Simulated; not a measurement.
# In2N2P, PBE: a self-consistent calculation at fixed positions

Program: an electronic-structure code (development build), plane waves with its own PAW datasets. The cell is a crystal's, with a point defect. It was generated, and needn't be a real material.

## Input

Lengths are in Å, energies in eV and positions fractional. Keys for the starting density, mixing and convergence are left out.

```yaml
crystal:
  lattice:
    - [3.862227, 0.009065, 0.006178]
    - [-1.923263, 3.369802, 0.004114]
    - [0.009955, 0.013403, 6.295316]
  atoms:
    - { symbol: In, position: [0.308195, 0.575693, 0.998373] }
    - { symbol: In, position: [0.634409, 0.330073, 0.527246] }
    - { symbol: "N", position: [0.38072, 0.678637, 0.376048] }
    - { symbol: "N", position: [0.636409, 0.377389, 0.860006] }
    - { symbol: P, position: [0.086996, 0.979625, 0.335178] }
kpoints:
  mp_grid: { grid: [5, 5, 3], shift: [0.0, 0.0, 0.5] }
magnetization:
  spin_polarized: false
scf:
  occupations: { method: fermi_dirac }
  lower_state_search: "off"
hamiltonian:
  pseudopotentials: { kind: paw }
  xc: pbe
basis:
  ecutwfc: 420
```

## Result

- Free energy: -12713.9978 eV per cell, -2542.7996 eV per atom (its zero depends on the PAW datasets)
- Energy extrapolated to zero smearing: -12713.9738 eV per cell
- Valence electrons: 41
- k-points at the start of the run: 38
- Spin: not polarised

Electrons near each atom are the smooth valence density's integral over a sphere (radii in Å: In 1.40, N 1.02, P 1.39). The spheres may overlap, only waves up to 11 Å⁻¹ are summed, and the values aren't ionic charges.

| Atom | Electrons |
|---|---|
| In 1 | 11.47 |
| In 2 | 11.84 |
| N 3 | 4.70 |
| N 4 | 4.74 |
| P 5 | 4.84 |

Long-wave Fourier components of the smooth valence density, as its integral over the cell times exp(-iG·r), in electrons:

| h k l | d, Å | Re | Im |
|---|---|---|---|
| 0 0 1 | 6.295 | -2.14 | -1.00 |
| 0 1 0 | 3.374 | -13.3 | -2.50 |
| 1 0 0 | 3.359 | -11.6 | -2.33 |
| 1 -1 0 | 3.345 | -3.16 | -1.31 |
| 0 0 2 | 3.148 | 13.7 | 6.23 |
| 0 1 1 | 2.979 | 0.69 | 3.08 |
| 1 0 1 | 2.969 | -3.44 | -10.8 |
| 0 1 -1 | 2.969 | -9.61 | 9.08 |
| 1 0 -1 | 2.957 | 7.02 | -6.58 |
| 1 -1 1 | 2.955 | 6.56 | 9.30 |
| 1 -1 -1 | 2.953 | -3.58 | 11.4 |
| 0 1 2 | 2.307 | -10.1 | -3.26 |
| 1 0 2 | 2.302 | -3.98 | -3.31 |
| 0 1 -2 | 2.297 | -5.41 | -0.38 |

This state isn't known to be the ground state.
